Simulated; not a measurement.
# Mo2O4, LDA: a self-consistent calculation at fixed positions

Program: an electronic-structure code (development build), plane waves with its own PAW datasets. The cell is strained, with displaced atoms. It was generated, and needn't be a real material.

## Input

Lengths are in Å, energies in eV and positions fractional. Keys for the starting density, mixing and convergence are left out.

```yaml
crystal:
  lattice:
    - [4.878694, -0.069407, 0.012892]
    - [-0.069407, 4.72205, -0.055154]
    - [0.007483, -0.032014, 2.723166]
  atoms:
    - { symbol: Mo, position: [0.962572, 0.99277, 0.95653], spin: 2, spin_axis: [0.79328, -0.19759, -0.5759] }
    - { symbol: Mo, position: [0.484679, 0.49977, 0.453845], spin: 2, spin_axis: [-0.22937, 0.34003, 0.91201] }
    - { symbol: O, position: [0.279459, 0.312658, 0.000287] }
    - { symbol: O, position: [0.209875, 0.821908, 0.460491] }
    - { symbol: O, position: [0.672422, 0.68491, 0.942694] }
    - { symbol: O, position: [0.83036, 0.206906, 0.486594] }
kpoints:
  mp_grid: { grid: [4, 4, 7], shift: [0.5, 0.0, 0.5] }
magnetization:
  noncollinear: true
  spin_orbit: false
scf:
  occupations: { method: fermi_dirac }
hamiltonian:
  pseudopotentials: { kind: paw }
  xc: lda
basis:
  ecutwfc: 420
```

## Result

- Free energy: -11906.2296 eV per cell, -1984.3716 eV per atom (its zero depends on the PAW datasets)
- Energy extrapolated to zero smearing: -11906.1767 eV per cell
- Valence electrons: 52
- k-points at the start of the run: 56
- Spin: spinor wavefunctions, with every site's spin moment under 0.01 μB

Electrons near each atom are the smooth valence density's integral over a sphere (radii in Å: Mo 1.40, O 0.95). The spheres may overlap, only waves up to 11 Å⁻¹ are summed, and the values aren't ionic charges.

| Atom | Electrons |
|---|---|
| Mo 1 | 13.93 |
| Mo 2 | 14.09 |
| O 3 | 5.86 |
| O 4 | 5.75 |
| O 5 | 5.95 |
| O 6 | 5.92 |

Long-wave Fourier components of the smooth valence density, as the integral over the cell of the density times exp(-iG·r), in electrons:

| h k l | d, Å | Re | Im |
|---|---|---|---|
| 1 0 0 | 4.877 | 0.20 | 0.38 |
| 0 1 0 | 4.720 | -0.41 | 0.12 |
| 1 -1 0 | 3.442 | 19.4 | 4.04 |
| 1 1 0 | 3.344 | 18.8 | 0.05 |
| 0 0 1 | 2.723 | -0.10 | -0.02 |
| 2 0 0 | 2.439 | 0.32 | 3.55 |
| 0 1 -1 | 2.382 | 6.54 | -1.89 |
| 1 0 1 | 2.382 | 3.66 | 3.68 |
| 1 0 -1 | 2.372 | 8.20 | -0.69 |
| 0 2 0 | 2.360 | 1.04 | 1.45 |
| 0 1 1 | 2.335 | 4.83 | 2.50 |
| 2 -1 0 | 2.192 | -8.24 | 1.62 |
| 1 -1 1 | 2.157 | 10.5 | 2.98 |
| 1 -2 0 | 2.149 | -8.98 | -0.48 |

This state isn't known to be the ground state.
